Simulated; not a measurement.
# Si4, PBE: a self-consistent calculation at fixed positions

Program: an electronic-structure code (development build), plane waves with its own PAW datasets. The cell is a known structure type with other elements put in, then strained and with its atoms displaced. It was generated, and needn't be a real material.

## Input

Lengths are in Å, energies in eV and positions fractional. Keys for the starting density, mixing and convergence are left out.

```yaml
crystal:
  lattice:
    - [-2.148689, -0.002213, 3.739276]
    - [0.004793, -4.380122, 0.005443]
    - [2.211041, -0.007, 3.776066]
  atoms:
    - { symbol: Si, position: [0.149693, 0.914097, 0.150609] }
    - { symbol: Si, position: [0.664449, 0.588213, 0.643605] }
    - { symbol: Si, position: [0.844476, 0.055127, 0.837327] }
    - { symbol: Si, position: [0.360713, 0.423801, 0.343845] }
kpoints:
  mp_grid: { grid: [5, 4, 5], shift: [0.5, 0.5, 0.5] }
magnetization:
  spin_polarized: false
scf:
  occupations: { method: fermi_dirac }
  lower_state_search: "off"
hamiltonian:
  pseudopotentials: { kind: paw }
  xc: pbe
basis:
  ecutwfc: 420
```

## Result

- Free energy: -2541.0664 eV per cell, -635.2666 eV per atom (its zero depends on the PAW datasets)
- Energy extrapolated to zero smearing: -2541.0306 eV per cell
- Valence electrons: 16
- k-points at the start of the run: 50
- Spin: not polarised

Electrons near each atom are the smooth valence density's integral over a sphere (radii in Å: Si 1.40). The spheres may overlap, only waves up to 11 Å⁻¹ are summed, and the values aren't ionic charges.

| Atom | Electrons |
|---|---|
| Si 1 | 3.33 |
| Si 2 | 3.36 |
| Si 3 | 3.31 |
| Si 4 | 3.25 |

Long-wave Fourier components of the smooth valence density, as its integral over the cell times exp(-iG·r), in electrons:

| h k l | d, Å | Re | Im |
|---|---|---|---|
| 0 1 0 | 4.380 | 0.14 | 0.54 |
| 0 0 1 | 3.798 | -0.12 | 0.00 |
| 1 0 1 | 3.757 | -2.37 | -0.04 |
| 1 0 0 | 3.744 | 0.00 | 0.20 |
| 0 1 1 | 2.874 | 1.73 | 0.20 |
| 0 1 -1 | 2.865 | 1.88 | -0.12 |
| 1 1 1 | 2.855 | 1.44 | -0.11 |
| 1 -1 1 | 2.848 | -1.62 | 0.08 |
| 1 -1 0 | 2.847 | 1.88 | -0.09 |
| 1 1 0 | 2.845 | 1.66 | 0.16 |
| 0 2 0 | 2.190 | 0.47 | 0.04 |
| 1 0 2 | 2.188 | 0.00 | -0.03 |
| 1 0 -1 | 2.180 | 0.72 | -0.05 |
| 2 0 1 | 2.156 | 0.00 | -0.06 |

This state isn't known to be the ground state.
